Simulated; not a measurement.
# Nb2Rb2Br6, PBE: a self-consistent calculation at fixed positions

Program: an electronic-structure code (development build), plane waves with its own PAW datasets. The cell is a known structure type with other elements put in, then strained and with its atoms displaced. It was generated, and needn't be a real material.

## Input

Lengths are in Å, energies in eV and positions fractional. Keys for the starting density, mixing and convergence are left out.

```yaml
crystal:
  lattice:
    - [3.645259, 6.292828, 0.086501]
    - [-3.718245, 6.334967, 0.152564]
    - [-0.055154, 0.115233, 6.02859]
  atoms:
    - { symbol: Nb, position: [0.999465, 0.005781, 0.004628] }
    - { symbol: Nb, position: [0.003839, 0.002746, 0.489953] }
    - { symbol: Rb, position: [0.336231, 0.336362, 0.755258] }
    - { symbol: Rb, position: [0.663976, 0.65865, 0.245982] }
    - { symbol: Br, position: [0.162095, 0.164664, 0.240247] }
    - { symbol: Br, position: [0.839893, 0.316364, 0.754789] }
    - { symbol: Br, position: [0.664612, 0.171336, 0.256655] }
    - { symbol: Br, position: [0.842371, 0.833282, 0.748437] }
    - { symbol: Br, position: [0.155768, 0.688673, 0.259354] }
    - { symbol: Br, position: [0.326995, 0.837672, 0.752634] }
kpoints:
  mp_grid: { grid: [3, 3, 3], shift: [0.0, 0.0, 0.5] }
magnetization:
  spin_polarized: false
scf:
  occupations: { method: fermi_dirac, width: 0.0111 }
  lower_state_search: "off"
hamiltonian:
  pseudopotentials: { kind: paw }
  xc: pbe
basis:
  ecutwfc: 420
```

## Result

- Free energy: -32346.4612 eV per cell, -3234.6461 eV per atom (its zero depends on the PAW datasets)
- Energy extrapolated to zero smearing: -32346.4567 eV per cell
- Valence electrons: 86
- k-points at the start of the run: 14
- Spin: not polarised

Electrons near each atom are the smooth valence density's integral over a sphere (radii in Å: Nb 1.40, Rb 1.40, Br 1.40). The spheres may overlap, only waves up to 11 Å⁻¹ are summed, and the values aren't ionic charges.

| Atom | Electrons |
|---|---|
| Nb 1 | 11.67 |
| Nb 2 | 11.66 |
| Rb 3 | 7.44 |
| Rb 4 | 7.44 |
| Br 5 | 6.30 |
| Br 6 | 6.28 |
| Br 7 | 6.23 |
| Br 8 | 6.22 |
| Br 9 | 6.31 |
| Br 10 | 6.23 |

Long-wave Fourier components of the smooth valence density, as its integral over the cell times exp(-iG·r), in electrons:

| h k l | d, Å | Re | Im |
|---|---|---|---|
| 0 1 0 | 6.390 | 21.5 | -0.78 |
| 1 0 0 | 6.329 | 21.4 | -0.38 |
| 1 1 0 | 6.310 | 22.5 | -0.88 |
| 0 0 1 | 6.025 | 0.42 | -1.03 |
| 0 1 1 | 4.461 | 2.47 | -1.35 |
| 1 1 1 | 4.442 | -3.57 | -1.81 |
| 1 0 1 | 4.372 | 2.61 | -0.63 |
| 1 0 -1 | 4.356 | -2.70 | 0.71 |
| 0 1 -1 | 4.310 | -2.56 | 0.04 |
| 1 1 -1 | 4.277 | 2.76 | 0.28 |
| 1 -1 0 | 3.681 | 19.2 | -0.72 |
| 1 2 0 | 3.670 | 19.1 | -0.84 |
| 2 1 0 | 3.635 | 18.9 | -0.59 |
| 0 2 0 | 3.195 | -0.01 | -0.67 |

This state isn't known to be the ground state.
